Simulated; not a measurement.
# Hf4Pt4, r2SCAN: a self-consistent calculation at fixed positions

Program: an electronic-structure code (development build), plane waves with its own PAW datasets. The cell is strained, with displaced atoms. It was generated, and needn't be a real material.

## Input

Lengths are in Å, energies in eV and positions fractional. Keys for the starting density, mixing and convergence are left out.

```yaml
crystal:
  lattice:
    - [3.208964, 3.203081, -3.206754]
    - [-3.203328, 3.181797, 3.191105]
    - [3.138937, -0.005007, 3.13172]
  atoms:
    - { symbol: Hf, position: [0.992648, 0.007144, 0.002086] }
    - { symbol: Hf, position: [0.492162, 0.486112, 0.999625] }
    - { symbol: Hf, position: [0.746014, 0.266214, 0.493116] }
    - { symbol: Hf, position: [0.251359, 0.728412, 0.500967] }
    - { symbol: Pt, position: [0.245488, 0.254686, 0.50727] }
    - { symbol: Pt, position: [0.766969, 0.744398, 0.500633] }
    - { symbol: Pt, position: [0.499043, 0.993136, 0.993907] }
    - { symbol: Pt, position: [0.992986, 0.508062, 0.985141] }
kpoints:
  mp_grid: { grid: [4, 4, 4], shift: [0.5, 0.5, 0.0] }
magnetization:
  spin_polarized: false
scf:
  occupations: { method: fermi_dirac }
  lower_state_search: "off"
hamiltonian:
  pseudopotentials: { kind: paw }
  xc: r2scan
basis:
  ecutwfc: 500
```

## Result

- Free energy: -113085.7419 eV per cell, -14135.7177 eV per atom (its zero depends on the PAW datasets)
- Energy extrapolated to zero smearing: -113085.6469 eV per cell
- Valence electrons: 176
- k-points at the start of the run: 32
- Spin: not polarised

Electrons near each atom are the smooth valence density's integral over a sphere (radii in Å: Hf 1.40, Pt 1.40). The spheres may overlap, only waves up to 11 Å⁻¹ are summed, and the values aren't ionic charges.

| Atom | Electrons |
|---|---|
| Hf 1 | 24.26 |
| Hf 2 | 24.31 |
| Hf 3 | 24.31 |
| Hf 4 | 24.30 |
| Pt 5 | 17.46 |
| Pt 6 | 17.42 |
| Pt 7 | 17.38 |
| Pt 8 | 17.47 |

Long-wave Fourier components of the smooth valence density, as its integral over the cell times exp(-iG·r), in electrons:

| h k l | d, Å | Re | Im |
|---|---|---|---|
| 1 0 0 | 5.230 | 1.26 | 0.44 |
| 0 1 0 | 5.207 | -6.23 | -1.63 |
| 1 -1 0 | 4.529 | 0.20 | -0.52 |
| 0 0 1 | 4.434 | -0.03 | 1.55 |
| 1 0 -1 | 3.383 | -2.47 | 0.06 |
| 1 0 1 | 3.381 | 0.33 | 0.89 |
| 0 1 -1 | 3.381 | 5.85 | -0.39 |
| 0 1 1 | 3.371 | 4.83 | -2.20 |
| 1 1 0 | 3.192 | 26.0 | 3.77 |
| 1 -1 1 | 3.172 | 26.0 | 0.49 |
| 1 -1 -1 | 3.165 | 26.1 | 1.43 |
| 2 -1 0 | 2.735 | 8.21 | 0.10 |
| 1 -2 0 | 2.725 | 5.46 | 6.37 |
| 2 0 0 | 2.615 | 0.06 | 4.89 |

This state isn't known to be the ground state.
